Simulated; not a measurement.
# Si2Se2Zr2, HSE06: a self-consistent calculation at fixed positions

Program: an electronic-structure code (development build), plane waves with its own PAW datasets. The cell is strained, with displaced atoms. It was generated, and needn't be a real material.

## Input

Lengths are in Å, energies in eV and positions fractional. Keys for the starting density, mixing and convergence are left out.

```yaml
crystal:
  lattice:
    - [3.486953, -0.038686, 0.001799]
    - [-0.038686, 3.823874, -0.011543]
    - [0.004149, -0.026627, 8.537382]
  atoms:
    - { symbol: Si, position: [0.993091, 0.033056, 0.003395] }
    - { symbol: Si, position: [0.559705, 0.476174, 0.008412] }
    - { symbol: Se, position: [0.5102, 0.989162, 0.595642] }
    - { symbol: Se, position: [0.021242, 0.479265, 0.379874] }
    - { symbol: Zr, position: [0.505051, 0.996655, 0.243163] }
    - { symbol: Zr, position: [0.027041, 0.462591, 0.743819] }
kpoints:
  mp_grid: { grid: [3, 3, 1], shift: [0, 0, 0] }
magnetization:
  spin_polarized: false
scf:
  occupations: { method: fermi_dirac }
hamiltonian:
  pseudopotentials: { kind: paw }
  xc: hse06
basis:
  ecutwfc: 420
```

## Result

The hybrid ran on the mesh above. Its free energy and density were then corrected to a 5×5×2 mesh, by adding the change that a PBE run showed between the two meshes.

- Free energy: -20592.0572 eV per cell, -3432.0095 eV per atom (its zero depends on the PAW datasets)
- Valence electrons: 64
- k-points at the start of the run: 5
- Spin: not polarised

Electrons near each atom are the smooth valence density's integral over a sphere (radii in Å: Si 1.40, Se 1.40, Zr 1.40). The spheres may overlap, only waves up to 11 Å⁻¹ are summed, and the values aren't ionic charges.

| Atom | Electrons |
|---|---|
| Si 1 | 3.62 |
| Si 2 | 3.58 |
| Se 3 | 15.12 |
| Se 4 | 15.14 |
| Zr 5 | 10.03 |
| Zr 6 | 9.87 |

Long-wave Fourier components of the smooth valence density, as the integral over the cell of the density times exp(-iG·r), in electrons:

| h k l | d, Å | Re | Im |
|---|---|---|---|
| 0 0 1 | 8.537 | -16.6 | -2.08 |
| 0 0 2 | 4.269 | -6.40 | -0.80 |
| 0 1 0 | 3.823 | 0.32 | -3.08 |
| 0 1 -1 | 3.497 | -0.85 | -1.39 |
| 1 0 0 | 3.486 | -0.11 | -1.10 |
| 0 1 1 | 3.481 | -0.43 | 1.28 |
| 1 0 1 | 3.229 | 0.56 | -0.48 |
| 1 0 -1 | 3.227 | 0.88 | 2.72 |
| 0 1 -2 | 2.857 | 1.04 | 21.4 |
| 0 0 3 | 2.846 | 10.7 | 1.95 |
| 0 1 2 | 2.839 | 4.90 | -19.3 |
| 1 0 2 | 2.701 | -0.95 | 20.8 |
| 1 0 -2 | 2.699 | -4.80 | -18.4 |
| 1 -1 0 | 2.604 | -27.4 | 5.88 |

This state isn't known to be the ground state.
